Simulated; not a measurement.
# Lu2Cs2Br6, revPBE: a self-consistent calculation at fixed positions

Program: an electronic-structure code (development build), plane waves with its own PAW datasets. The cell is a known structure type with other elements put in, at an estimated volume. It was generated, and needn't be a real material.

## Input

Lengths are in Å, energies in eV and positions fractional. Keys for the starting density, mixing and convergence are left out.

```yaml
crystal:
  lattice:
    - [3.852529, 6.672774, 0.0]
    - [-3.852529, 6.672774, 0.0]
    - [0.0, 0.0, 6.432757]
  atoms:
    - { symbol: Lu, position: [0.0, 0.0, 0.0] }
    - { symbol: Lu, position: [0.0, 0.0, 0.5] }
    - { symbol: Cs, position: [0.3333, 0.3334, 0.75] }
    - { symbol: Cs, position: [0.6666, 0.6667, 0.25] }
    - { symbol: Br, position: [0.16, 0.16, 0.25] }
    - { symbol: Br, position: [0.84, 0.32, 0.75] }
    - { symbol: Br, position: [0.68, 0.16, 0.25] }
    - { symbol: Br, position: [0.84, 0.84, 0.75] }
    - { symbol: Br, position: [0.16, 0.68, 0.25] }
    - { symbol: Br, position: [0.32, 0.84, 0.75] }
kpoints:
  mp_grid: { grid: [3, 3, 3], shift: [0.0, 0.0, 0.5] }
magnetization:
  spin_polarized: false
scf:
  occupations: { method: fermi_dirac }
  lower_state_search: "off"
hamiltonian:
  pseudopotentials: { kind: paw }
  xc: revpbe
basis:
  ecutwfc: 420
```

## Result

- Free energy: -57578.5495 eV per cell, -5757.8549 eV per atom (its zero depends on the PAW datasets)
- Energy extrapolated to zero smearing: -57578.4866 eV per cell
- Valence electrons: 110
- k-points at the start of the run: 8
- Spin: not polarised

Electrons near each atom are the smooth valence density's integral over a sphere (radii in Å: Lu 1.40, Cs 1.40, Br 1.40). The spheres may overlap, only waves up to 11 Å⁻¹ are summed, and the values aren't ionic charges.

| Atom | Electrons |
|---|---|
| Lu 1 | 23.19 |
| Lu 2 | 23.19 |
| Cs 3 | 6.69 |
| Cs 4 | 6.69 |
| Br 5 | 6.22 |
| Br 6 | 6.22 |
| Br 7 | 6.22 |
| Br 8 | 6.22 |
| Br 9 | 6.22 |
| Br 10 | 6.22 |

Long-wave Fourier components of the smooth valence density, as its integral over the cell times exp(-iG·r), in electrons:

| h k l | d, Å | Re | Im |
|---|---|---|---|
| 0 1 0 | 6.673 | 46.2 | 0.00 |
| 1 0 0 | 6.673 | 46.2 | 0.00 |
| 1 1 0 | 6.673 | 46.3 | 0.00 |
| 0 1 1 | 4.631 | 1.68 | 0.00 |
| 0 1 -1 | 4.631 | -1.68 | 0.00 |
| 1 0 1 | 4.631 | 1.68 | 0.00 |
| 1 0 -1 | 4.631 | -1.68 | 0.00 |
| 1 1 1 | 4.631 | -1.69 | 0.00 |
| 1 1 -1 | 4.631 | 1.69 | 0.00 |
| 1 -1 0 | 3.853 | 39.8 | 0.01 |
| 1 2 0 | 3.853 | 39.8 | 0.00 |
| 2 1 0 | 3.853 | 39.8 | 0.00 |
| 0 2 0 | 3.336 | 22.8 | 0.00 |
| 2 0 0 | 3.336 | 22.8 | 0.00 |

This state isn't known to be the ground state.
